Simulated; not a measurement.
# Co2Si2C2I2N2H8, PBE: a self-consistent calculation at fixed positions

Program: an electronic-structure code (development build), plane waves with its own PAW datasets. The cell is a stack of two films. It was generated, and needn't be a real material.

## Input

Lengths are in Å, energies in eV and positions fractional. Keys for the starting density, mixing and convergence are left out.

```yaml
crystal:
  lattice:
    - [3.768824, 0.0107, -0.089403]
    - [-0.016404, -5.46646, 0.035651]
    - [-0.235045, -0.061142, 9.974927]
  atoms:
    - { symbol: Co, position: [0.054308, 0.856713, 0.081652] }
    - { symbol: Co, position: [0.541788, 0.866823, 0.251396] }
    - { symbol: Si, position: [0.041135, 0.678007, 0.253909] }
    - { symbol: Si, position: [0.536823, 0.024118, 0.078027] }
    - { symbol: C, position: [0.043995, 0.189399, 0.24661] }
    - { symbol: C, position: [0.559985, 0.525583, 0.085387] }
    - { symbol: I, position: [0.21098, 0.708712, 0.492076] }
    - { symbol: I, position: [0.1555, 0.197784, 0.796031] }
    - { symbol: "N", position: [0.693989, 0.206726, 0.496567] }
    - { symbol: "N", position: [0.694212, 0.706992, 0.794959] }
    - { symbol: H, position: [0.824455, 0.34433, 0.490807] }
    - { symbol: H, position: [0.829859, 0.703236, 0.713974] }
    - { symbol: H, position: [0.826254, 0.053082, 0.491038] }
    - { symbol: H, position: [0.834742, 0.694649, 0.890596] }
    - { symbol: H, position: [0.527748, 0.549679, 0.798301] }
    - { symbol: H, position: [0.516241, 0.201599, 0.402217] }
    - { symbol: H, position: [0.542522, 0.86422, 0.795318] }
    - { symbol: H, position: [0.547436, 0.213308, 0.578212] }
kpoints:
  mp_grid: { grid: [5, 4, 2], shift: [0.5, 0.5, 0.0] }
magnetization:
  spin_polarized: false
scf:
  occupations: { method: fermi_dirac }
  lower_state_search: "off"
hamiltonian:
  pseudopotentials: { kind: paw }
  xc: pbe
basis:
  ecutwfc: 420
```

## Result

- Free energy: -27935.7356 eV per cell, -1551.9853 eV per atom (its zero depends on the PAW datasets)
- Energy extrapolated to zero smearing: -27935.6765 eV per cell
- Valence electrons: 102
- k-points at the start of the run: 20
- Spin: not polarised

Electrons near each atom are the smooth valence density's integral over a sphere (radii in Å: Co 1.39, Si 1.40, C 1.06, I 1.40, N 1.02, H 0.66). The spheres may overlap, only waves up to 11 Å⁻¹ are summed, and the values aren't ionic charges.

| Atom | Electrons |
|---|---|
| Co 1 | 17.45 |
| Co 2 | 17.47 |
| Si 3 | 4.23 |
| Si 4 | 4.28 |
| C 5 | 3.13 |
| C 6 | 3.08 |
| I 7 | 15.24 |
| I 8 | 15.16 |
| N 9 | 5.77 |
| N 10 | 5.65 |
| H 11 | 1.22 |
| H 12 | 1.03 |
| H 13 | 1.02 |
| H 14 | 0.85 |
| H 15 | 0.87 |
| H 16 | 0.76 |
| H 17 | 0.93 |
| H 18 | 0.97 |

Long-wave Fourier components of the smooth valence density, as its integral over the cell times exp(-iG·r), in electrons:

| h k l | d, Å | Re | Im |
|---|---|---|---|
| 0 0 1 | 9.966 | 3.41 | -13.4 |
| 0 1 0 | 5.466 | 20.3 | 23.0 |
| 0 0 2 | 4.983 | -7.01 | -4.72 |
| 0 1 1 | 4.818 | 33.0 | -10.3 |
| 0 1 -1 | 4.768 | -13.3 | 13.1 |
| 1 0 0 | 3.766 | 5.41 | -12.2 |
| 0 1 2 | 3.705 | 2.58 | 2.86 |
| 0 1 -2 | 3.660 | -20.9 | 13.2 |
| 1 0 -1 | 3.579 | 3.15 | -6.96 |
| 1 0 1 | 3.469 | 13.1 | 10.8 |
| 0 0 3 | 3.322 | -27.0 | -12.3 |
| 1 -1 0 | 3.109 | -0.07 | 2.08 |
| 1 1 0 | 3.093 | 3.43 | -4.84 |
| 1 0 -2 | 3.075 | 11.5 | -0.25 |

This state isn't known to be the ground state.
